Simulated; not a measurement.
# Y2F2Bi2S4, PBE: a self-consistent calculation at fixed positions

Program: an electronic-structure code (development build), plane waves with its own PAW datasets. The cell is a known structure type with other elements put in, then strained and with its atoms displaced. It was generated, and needn't be a real material.

## Input

Lengths are in Å, energies in eV and positions fractional. Keys for the starting density, mixing and convergence are left out.

```yaml
crystal:
  lattice:
    - [3.955308, -0.034512, 0.015422]
    - [-0.034512, 4.064064, -0.040671]
    - [0.052228, -0.137736, 13.582893]
  atoms:
    - { symbol: "Y", position: [0.21861, 0.227156, 0.114384] }
    - { symbol: "Y", position: [0.761358, 0.790451, 0.908319] }
    - { symbol: F, position: [0.786239, 0.246407, 0.013126] }
    - { symbol: F, position: [0.265746, 0.751421, 0.004483] }
    - { symbol: Bi, position: [0.192149, 0.262573, 0.639311] }
    - { symbol: Bi, position: [0.766269, 0.732943, 0.377257] }
    - { symbol: S, position: [0.231171, 0.211875, 0.380193] }
    - { symbol: S, position: [0.73012, 0.735213, 0.606628] }
    - { symbol: S, position: [0.301233, 0.195282, 0.79486] }
    - { symbol: S, position: [0.798165, 0.728573, 0.187998] }
kpoints:
  mp_grid: { grid: [5, 5, 2], shift: [0.5, 0.0, 0.0] }
magnetization:
  spin_polarized: false
scf:
  occupations: { method: fermi_dirac }
  lower_state_search: "off"
hamiltonian:
  pseudopotentials: { kind: paw }
  xc: pbe
basis:
  ecutwfc: 420
```

## Result

- Free energy: -37723.7085 eV per cell, -3772.3708 eV per atom (its zero depends on the PAW datasets)
- Energy extrapolated to zero smearing: -37723.6051 eV per cell
- Valence electrons: 90
- k-points at the start of the run: 26
- Spin: not polarised

Electrons near each atom are the smooth valence density's integral over a sphere (radii in Å: Y 1.40, F 0.96, Bi 1.40, S 1.32). The spheres may overlap, only waves up to 11 Å⁻¹ are summed, and the values aren't ionic charges.

| Atom | Electrons |
|---|---|
| Y 1 | 8.77 |
| Y 2 | 8.75 |
| F 3 | 6.74 |
| F 4 | 6.73 |
| Bi 5 | 12.97 |
| Bi 6 | 12.73 |
| S 7 | 5.26 |
| S 8 | 5.25 |
| S 9 | 5.56 |
| S 10 | 5.39 |

Long-wave Fourier components of the smooth valence density, as its integral over the cell times exp(-iG·r), in electrons:

| h k l | d, Å | Re | Im |
|---|---|---|---|
| 0 0 1 | 13.581 | 5.82 | -1.10 |
| 0 0 2 | 6.790 | 9.62 | -2.75 |
| 0 0 3 | 4.527 | 21.2 | -4.12 |
| 0 1 0 | 4.063 | 2.43 | 0.10 |
| 1 0 0 | 3.955 | 7.08 | 0.61 |
| 0 1 -1 | 3.914 | -4.90 | -1.37 |
| 0 1 1 | 3.871 | 11.6 | 1.26 |
| 1 0 1 | 3.805 | 7.48 | -1.89 |
| 1 0 -1 | 3.789 | -8.68 | 1.10 |
| 0 1 -2 | 3.518 | 19.8 | 2.10 |
| 0 1 2 | 3.456 | -18.8 | 6.59 |
| 1 0 2 | 3.429 | -16.9 | 0.42 |
| 1 0 -2 | 3.406 | 18.0 | 7.77 |
| 0 0 4 | 3.395 | -20.4 | 3.21 |

This state isn't known to be the ground state.
